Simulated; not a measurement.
# Ti2O4, revPBE0: a self-consistent calculation at fixed positions

Program: an electronic-structure code (development build), plane waves with its own PAW datasets. The cell is strained, with displaced atoms. It was generated, and needn't be a real material.

## Input

Lengths are in Å, energies in eV and positions fractional. Keys for the starting density, mixing and convergence are left out.

```yaml
crystal:
  lattice:
    - [-1.88603053, 2.08881369, 4.80816099]
    - [2.00500161, -1.88878987, 4.77594444]
    - [1.81750582, 1.82026515, -4.72865626]
  atoms:
    - { symbol: Ti, position: [0.99039523, 0.00452046, 0.97916456], spin: 1.0 }
    - { symbol: Ti, position: [0.74879273, 0.2438663, 0.48855071], spin: 1.0 }
    - { symbol: O, position: [0.19306878, 0.18002119, 0.01968457] }
    - { symbol: O, position: [0.94063215, 0.44432543, 0.52607742] }
    - { symbol: O, position: [0.58674445, 0.06645498, 0.50877771] }
    - { symbol: O, position: [0.82541882, 0.83922816, 0.99766572] }
kpoints:
  mp_grid: { grid: [3, 3, 4], shift: [0, 0, 0] }
magnetization:
  spin_polarized: true
scf:
  occupations: { method: fermi_dirac }
hamiltonian:
  pseudopotentials: { kind: paw }
  xc: revpbe0
basis:
  ecutwfc: 420
```

## Result

The hybrid ran on the mesh above. Its free energy and density were then corrected to a 5×5×7 mesh, by adding the change that a revPBE run showed between the two meshes.

- Free energy: -7280.2550 eV per cell, -1213.3758 eV per atom (its zero depends on the PAW datasets)
- Valence electrons: 48
- k-points at the start of the run: 19
- Spin: collinear, with every site's spin moment under 0.01 μB

Electrons near each atom are the smooth valence density's integral over a sphere (radii in Å: Ti 1.40, O 0.95). The spheres may overlap, only waves up to 11 Å⁻¹ are summed, and the values aren't ionic charges.

| Atom | Electrons |
|---|---|
| Ti 1 | 13.23 |
| Ti 2 | 12.53 |
| O 3 | 5.98 |
| O 4 | 5.93 |
| O 5 | 5.93 |
| O 6 | 5.96 |

Long-wave Fourier components of the smooth valence density, as its integral over the cell times exp(-iG·r), in electrons:

| h k l | d, Å | Re | Im |
|---|---|---|---|
| 1 1 -1 | 4.788 | 0.80 | -0.34 |
| 1 0 0 | 3.670 | 12.5 | 12.9 |
| 0 1 0 | 3.580 | 13.0 | -12.3 |
| 0 1 -1 | 3.564 | 13.2 | 10.9 |
| 1 0 -1 | 3.517 | 12.1 | -13.3 |
| 1 -1 0 | 2.781 | 0.00 | 1.34 |
| 0 0 1 | 2.682 | 0.01 | 0.86 |
| 2 1 -1 | 2.524 | -1.10 | 2.44 |
| 1 2 -1 | 2.481 | -2.30 | -1.39 |
| 1 2 -2 | 2.422 | -2.87 | 0.66 |
| 2 1 -2 | 2.419 | -1.27 | -2.30 |
| 2 0 -1 | 2.417 | 2.73 | 0.17 |
| 2 2 -2 | 2.394 | 6.71 | -1.02 |
| 0 2 -1 | 2.394 | 2.78 | -1.06 |

This state isn't known to be the ground state. A hybrid can settle in a wrong state on a partly filled d or f shell, so these values are doubtful.
